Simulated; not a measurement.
# GdCa, r2SCAN: a self-consistent calculation at fixed positions

Program: an electronic-structure code (development build), plane waves with its own PAW datasets. The cell is a known structure type with other elements put in, at an estimated volume. It was generated, and needn't be a real material.

## Input

Lengths are in Å, energies in eV and positions fractional. Keys for the starting density, mixing and convergence are left out.

```yaml
crystal:
  lattice:
    - [0.0, 2.890721, 2.890721]
    - [2.890721, 0.0, 2.890721]
    - [2.890721, 2.890721, 0.0]
  atoms:
    - { symbol: Gd, position: [0.0, 0.0, 0.0] }
    - { symbol: Ca, position: [0.5, 0.5, 0.5] }
kpoints:
  mp_grid: { grid: [5, 5, 5], shift: [0.0, 0.0, 0.0] }
magnetization:
  spin_polarized: false
scf:
  occupations: { method: fermi_dirac, width: 0.1192 }
  lower_state_search: standard
hamiltonian:
  pseudopotentials: { kind: paw }
  xc: r2scan
basis:
  ecutwfc: 500
```

## Result

- Free energy: -11157.9016 eV per cell, -5578.9508 eV per atom (its zero depends on the PAW datasets)
- Energy extrapolated to zero smearing: -11157.8490 eV per cell
- Valence electrons: 28
- k-points at the start of the run: 63 (the crystal's symmetry wasn't imposed)
- Spin: not polarised

Electrons near each atom are the smooth valence density's integral over a sphere (radii in Å: Gd 1.40, Ca 1.40). The spheres may overlap, only waves up to 11 Å⁻¹ are summed, and the values aren't ionic charges.

| Atom | Electrons |
|---|---|
| Gd 1 | 16.09 |
| Ca 2 | 8.82 |

Long-wave Fourier components of the smooth valence density, as its integral over the cell times exp(-iG·r), in electrons:

| h k l | d, Å | Re | Im |
|---|---|---|---|
| 0 0 1 | 3.338 | 5.36 | 0.00 |
| 0 1 0 | 3.338 | 5.39 | 0.00 |
| 1 0 0 | 3.338 | 5.36 | 0.00 |
| 1 1 1 | 3.338 | 5.36 | 0.00 |
| 0 1 1 | 2.891 | 15.4 | 0.00 |
| 1 0 1 | 2.891 | 15.4 | 0.00 |
| 1 1 0 | 2.891 | 15.4 | 0.00 |
| 0 1 -1 | 2.044 | 10.7 | 0.00 |
| 1 0 -1 | 2.044 | 10.7 | 0.00 |
| 1 1 2 | 2.044 | 10.7 | 0.00 |
| 1 2 1 | 2.044 | 10.7 | 0.00 |
| 1 -1 0 | 2.044 | 10.7 | 0.00 |
| 2 1 1 | 2.044 | 10.7 | 0.00 |
| 0 1 2 | 1.743 | 2.39 | 0.00 |

This state isn't known to be the ground state.
